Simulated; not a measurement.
# Li4Ir4B4, PBE: a self-consistent calculation at fixed positions

Program: an electronic-structure code (development build), plane waves with its own PAW datasets. The cell is strained, with displaced atoms. It was generated, and needn't be a real material.

## Input

Lengths are in Å, energies in eV and positions fractional. Keys for the starting density, mixing and convergence are left out.

```yaml
crystal:
  lattice:
    - [-0.035141, 4.491561, 2.990894]
    - [-0.019661, -4.551234, 3.080209]
    - [5.189942, 0.020987, -3.082441]
  atoms:
    - { symbol: Li, position: [0.496066, 0.505086, 0.973796] }
    - { symbol: Li, position: [0.003309, 0.511231, 0.492575] }
    - { symbol: Li, position: [0.998436, 0.509757, 0.024731] }
    - { symbol: Li, position: [0.01031, 0.993803, 0.511157] }
    - { symbol: Ir, position: [0.535018, 0.254518, 0.532044] }
    - { symbol: Ir, position: [0.250089, 0.995388, 0.007364] }
    - { symbol: Ir, position: [0.507454, 0.75702, 0.482765] }
    - { symbol: Ir, position: [0.765114, 0.980108, 0.019705] }
    - { symbol: B, position: [0.226547, 0.296604, 0.252266] }
    - { symbol: B, position: [0.545471, 0.956889, 0.237098] }
    - { symbol: B, position: [0.802066, 0.706152, 0.748491] }
    - { symbol: B, position: [0.426232, 0.036619, 0.746955] }
kpoints:
  mp_grid: { grid: [4, 4, 4], shift: [0.5, 0.5, 0.0] }
magnetization:
  spin_polarized: false
scf:
  occupations: { method: fermi_dirac }
  lower_state_search: "off"
hamiltonian:
  pseudopotentials: { kind: paw }
  xc: pbe
basis:
  ecutwfc: 420
```

## Result

- Free energy: -49188.2121 eV per cell, -4099.0177 eV per atom (its zero depends on the PAW datasets)
- Energy extrapolated to zero smearing: -49188.1870 eV per cell
- Valence electrons: 92
- k-points at the start of the run: 32
- Spin: not polarised

Electrons near each atom are the smooth valence density's integral over a sphere (radii in Å: Li 1.40, Ir 1.40, B 1.15). The spheres may overlap, only waves up to 11 Å⁻¹ are summed, and the values aren't ionic charges.

| Atom | Electrons |
|---|---|
| Li 1 | 3.16 |
| Li 2 | 3.04 |
| Li 3 | 3.00 |
| Li 4 | 3.14 |
| Ir 5 | 16.53 |
| Ir 6 | 16.77 |
| Ir 7 | 16.46 |
| Ir 8 | 16.56 |
| B 9 | 3.41 |
| B 10 | 3.69 |
| B 11 | 3.52 |
| B 12 | 3.21 |

Long-wave Fourier components of the smooth valence density, as its integral over the cell times exp(-iG·r), in electrons:

| h k l | d, Å | Re | Im |
|---|---|---|---|
| 0 0 1 | 5.162 | 0.28 | -1.01 |
| 0 1 -1 | 4.586 | 20.6 | 4.02 |
| 0 1 0 | 4.539 | 25.0 | 2.62 |
| 1 0 -1 | 4.526 | 24.5 | -1.86 |
| 1 -1 0 | 4.521 | 0.27 | -0.95 |
| 1 0 0 | 4.466 | -23.2 | 2.82 |
| 1 -1 -1 | 3.407 | -4.02 | -0.49 |
| 1 -1 1 | 3.395 | 12.1 | -0.21 |
| 1 1 -1 | 3.035 | 0.11 | -1.17 |
| 0 1 -2 | 2.868 | 18.8 | 5.98 |
| 1 0 -2 | 2.856 | -13.6 | 1.70 |
| 0 1 1 | 2.833 | 16.1 | -0.18 |
| 1 0 1 | 2.811 | 14.0 | -3.42 |
| 1 1 -2 | 2.637 | -1.06 | -0.67 |

This state isn't known to be the ground state.
